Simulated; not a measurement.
# Sb6Tl2Ag2, r2SCAN: a self-consistent calculation at fixed positions

Program: an electronic-structure code (development build), plane waves with its own PAW datasets. The cell is a known structure type with other elements put in, at an estimated volume. It was generated, and needn't be a real material.

## Input

Lengths are in Å, energies in eV and positions fractional. Keys for the starting density, mixing and convergence are left out.

```yaml
crystal:
  lattice:
    - [6.8697, 0.0, 0.0]
    - [-3.43485, 5.949336, 0.0]
    - [0.0, -3.96622, 6.542923]
  atoms:
    - { symbol: Sb, position: [0.5375, 0.479, 0.7815] }
    - { symbol: Sb, position: [0.3025, 0.84, 0.7815] }
    - { symbol: Sb, position: [0.9415, 0.244, 0.7815] }
    - { symbol: Sb, position: [0.4625, 0.521, 0.2185] }
    - { symbol: Sb, position: [0.6975, 0.16, 0.2185] }
    - { symbol: Sb, position: [0.0585, 0.756, 0.2185] }
    - { symbol: Tl, position: [0.3404, 0.6808, 0.0212] }
    - { symbol: Tl, position: [0.6596, 0.3192, 0.9788] }
    - { symbol: Ag, position: [0.1312, 0.2624, 0.3936] }
    - { symbol: Ag, position: [0.8688, 0.7376, 0.6064] }
kpoints:
  mp_grid: { grid: [3, 4, 3], shift: [0.5, 0.5, 0.5] }
magnetization:
  spin_polarized: false
scf:
  occupations: { method: gaussian, width: 0.0413 }
  lower_state_search: "off"
hamiltonian:
  pseudopotentials: { kind: paw }
  xc: r2scan
basis:
  ecutwfc: 500
```

## Result

- Free energy: -77108.1604 eV per cell, -7710.8160 eV per atom (its zero depends on the PAW datasets)
- Energy extrapolated to zero smearing: -77108.1588 eV per cell
- Valence electrons: 154
- k-points at the start of the run: 18
- Spin: not polarised

Electrons near each atom are the smooth valence density's integral over a sphere (radii in Å: Sb 1.40, Tl 1.40, Ag 1.40). The spheres may overlap, only waves up to 11 Å⁻¹ are summed, and the values aren't ionic charges.

| Atom | Electrons |
|---|---|
| Sb 1 | 13.22 |
| Sb 2 | 13.21 |
| Sb 3 | 13.21 |
| Sb 4 | 13.22 |
| Sb 5 | 13.21 |
| Sb 6 | 13.21 |
| Tl 7 | 12.07 |
| Tl 8 | 12.07 |
| Ag 9 | 17.96 |
| Ag 10 | 17.96 |

Long-wave Fourier components of the smooth valence density, as its integral over the cell times exp(-iG·r), in electrons:

| h k l | d, Å | Re | Im |
|---|---|---|---|
| 0 0 1 | 6.543 | 10.4 | 0.00 |
| 1 0 0 | 5.694 | 2.31 | 0.00 |
| 1 -1 0 | 5.694 | 2.31 | 0.00 |
| 0 1 -1 | 5.694 | 2.30 | 0.00 |
| 0 1 0 | 5.088 | -21.1 | 0.00 |
| 1 0 -1 | 5.088 | -21.1 | 0.00 |
| 1 -1 1 | 5.088 | -21.1 | 0.00 |
| 0 1 -2 | 3.786 | -33.8 | 0.00 |
| 1 0 1 | 3.786 | -33.8 | 0.00 |
| 1 -1 -1 | 3.786 | -33.8 | 0.00 |
| 2 -1 0 | 3.435 | 16.4 | 0.00 |
| 1 1 -1 | 3.435 | 16.4 | 0.00 |
| 1 -2 1 | 3.435 | 16.3 | 0.00 |
| 0 1 1 | 3.277 | -15.6 | 0.00 |

This state isn't known to be the ground state.
